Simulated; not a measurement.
# SCH4, r2SCAN: a self-consistent calculation at fixed positions

Program: an electronic-structure code (development build), plane waves with its own PAW datasets. The system is an isolated atom, molecule or cluster in a periodic box.

## Input

Lengths are in Å, energies in eV and positions fractional. Keys for the starting density, mixing and convergence are left out.

```yaml
crystal:
  lattice:
    - [12.30587, 0.0, 0.0]
    - [0.0, 12.156133, 0.0]
    - [0.0, 0.0, 12.171148]
  atoms:
    - { symbol: S, position: [0.594844472, 0.473347363, 0.486886983] }
    - { symbol: C, position: [0.455265751, 0.534212615, 0.511194232] }
    - { symbol: H, position: [0.549773173, 0.410146154, 0.409640163] }
    - { symbol: H, position: [0.470356178, 0.589853846, 0.590359837] }
    - { symbol: H, position: [0.405155528, 0.467982405, 0.544934543] }
    - { symbol: H, position: [0.431930302, 0.572730485, 0.452319924] }
kpoints:
  mp_grid: { grid: [1, 1, 1], shift: [0.0, 0.0, 0.0] }
magnetization:
  spin_polarized: false
scf:
  occupations: { method: fermi_dirac }
  lower_state_search: "off"
hamiltonian:
  pseudopotentials: { kind: paw }
  xc: r2scan
basis:
  ecutwfc: 500
```

## Result

- Free energy: -1220.8215 eV per cell, -203.4702 eV per atom (its zero depends on the PAW datasets)
- Energy extrapolated to zero smearing: -1220.8215 eV per cell
- Valence electrons: 14
- k-points at the start of the run: 1
- Spin: not polarised

Electrons near each atom are the smooth valence density's integral over a sphere (radii in Å: S 1.32, C 1.06, H 0.66). The spheres may overlap, only waves up to 11 Å⁻¹ are summed, and the values aren't ionic charges.

| Atom | Electrons |
|---|---|
| S 1 | 5.58 |
| C 2 | 4.53 |
| H 3 | 0.78 |
| H 4 | 0.77 |
| H 5 | 0.87 |
| H 6 | 1.16 |

Long-wave Fourier components of the smooth valence density, as its integral over the cell times exp(-iG·r), in electrons:

| h k l | d, Å | Re | Im |
|---|---|---|---|
| 1 0 0 | 12.306 | -12.0 | 1.44 |
| 0 0 1 | 12.171 | -13.1 | -0.20 |
| 0 1 0 | 12.156 | -12.9 | 0.10 |
| 1 0 1 | 8.653 | 11.8 | -1.21 |
| 1 0 -1 | 8.653 | 10.6 | -1.44 |
| 1 1 0 | 8.648 | 12.0 | -1.57 |
| 1 -1 0 | 8.648 | 9.96 | -1.09 |
| 0 1 1 | 8.601 | 11.6 | 0.07 |
| 0 1 -1 | 8.601 | 12.5 | -0.28 |
| 1 1 1 | 7.050 | -11.4 | 1.27 |
| 1 1 -1 | 7.050 | -11.1 | 1.64 |
| 1 -1 1 | 7.050 | -10.3 | 0.96 |
| 1 -1 -1 | 7.050 | -8.34 | 1.00 |
| 2 0 0 | 6.153 | 7.18 | -1.54 |

This state isn't known to be the ground state.
